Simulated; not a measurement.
# Mn2Br6Cs2, PBE: a self-consistent calculation at fixed positions

Program: an electronic-structure code (development build), plane waves with its own PAW datasets. The cell is strained, with displaced atoms. It was generated, and needn't be a real material.

## Input

Lengths are in Å, energies in eV and positions fractional. Keys for the starting density, mixing and convergence are left out.

```yaml
crystal:
  lattice:
    - [3.874915, 6.69934, -0.008042]
    - [-3.84584, 6.682554, 0.002539]
    - [-0.009055, -0.002719, 6.621796]
  atoms:
    - { symbol: Mn, position: [0.994256, 0.999295, 0.986872] }
    - { symbol: Mn, position: [0.005427, 0.998595, 0.502555] }
    - { symbol: Br, position: [0.149614, 0.156883, 0.252333] }
    - { symbol: Br, position: [0.846203, 0.310201, 0.743843] }
    - { symbol: Br, position: [0.685376, 0.155391, 0.245693] }
    - { symbol: Br, position: [0.850117, 0.851495, 0.764332] }
    - { symbol: Br, position: [0.159243, 0.69782, 0.244696] }
    - { symbol: Br, position: [0.313696, 0.843214, 0.743016] }
    - { symbol: Cs, position: [0.332985, 0.341389, 0.741802] }
    - { symbol: Cs, position: [0.664282, 0.669497, 0.247151] }
kpoints:
  mp_grid: { grid: [3, 3, 3], shift: [0.5, 0.0, 0.0] }
magnetization:
  spin_polarized: false
scf:
  occupations: { method: fermi_dirac }
  lower_state_search: "off"
hamiltonian:
  pseudopotentials: { kind: paw }
  xc: pbe
basis:
  ecutwfc: 420
```

## Result

- Free energy: -35846.0326 eV per cell, -3584.6033 eV per atom (its zero depends on the PAW datasets)
- Energy extrapolated to zero smearing: -35845.8294 eV per cell
- Valence electrons: 90
- k-points at the start of the run: 14
- Spin: not polarised

Electrons near each atom are the smooth valence density's integral over a sphere (radii in Å: Mn 1.40, Br 1.40, Cs 1.40). The spheres may overlap, only waves up to 11 Å⁻¹ are summed, and the values aren't ionic charges.

| Atom | Electrons |
|---|---|
| Mn 1 | 14.16 |
| Mn 2 | 14.11 |
| Br 3 | 6.07 |
| Br 4 | 6.07 |
| Br 5 | 6.05 |
| Br 6 | 6.11 |
| Br 7 | 6.07 |
| Br 8 | 6.07 |
| Cs 9 | 6.67 |
| Cs 10 | 6.68 |

Long-wave Fourier components of the smooth valence density, as the integral over the cell of the density times exp(-iG·r), in electrons:

| h k l | d, Å | Re | Im |
|---|---|---|---|
| 1 0 0 | 6.700 | 29.3 | -0.17 |
| 1 1 0 | 6.691 | 30.4 | 0.22 |
| 0 1 0 | 6.675 | 29.6 | 0.35 |
| 0 0 1 | 6.622 | 0.04 | 1.27 |
| 1 0 -1 | 4.716 | -2.08 | 0.19 |
| 1 1 -1 | 4.708 | 2.62 | 0.09 |
| 0 1 1 | 4.706 | 2.65 | 1.59 |
| 1 1 1 | 4.705 | -2.87 | 3.05 |
| 1 0 1 | 4.703 | 2.63 | 3.16 |
| 0 1 -1 | 4.696 | -2.12 | -0.12 |
| 2 1 0 | 3.870 | 24.5 | -0.31 |
| 1 -1 0 | 3.860 | 24.3 | 0.41 |
| 1 2 0 | 3.855 | 24.6 | 0.86 |
| 2 0 0 | 3.350 | 8.89 | 0.04 |

This state isn't known to be the ground state. Spin polarisation was switched off, and a magnetic state may lie much lower.
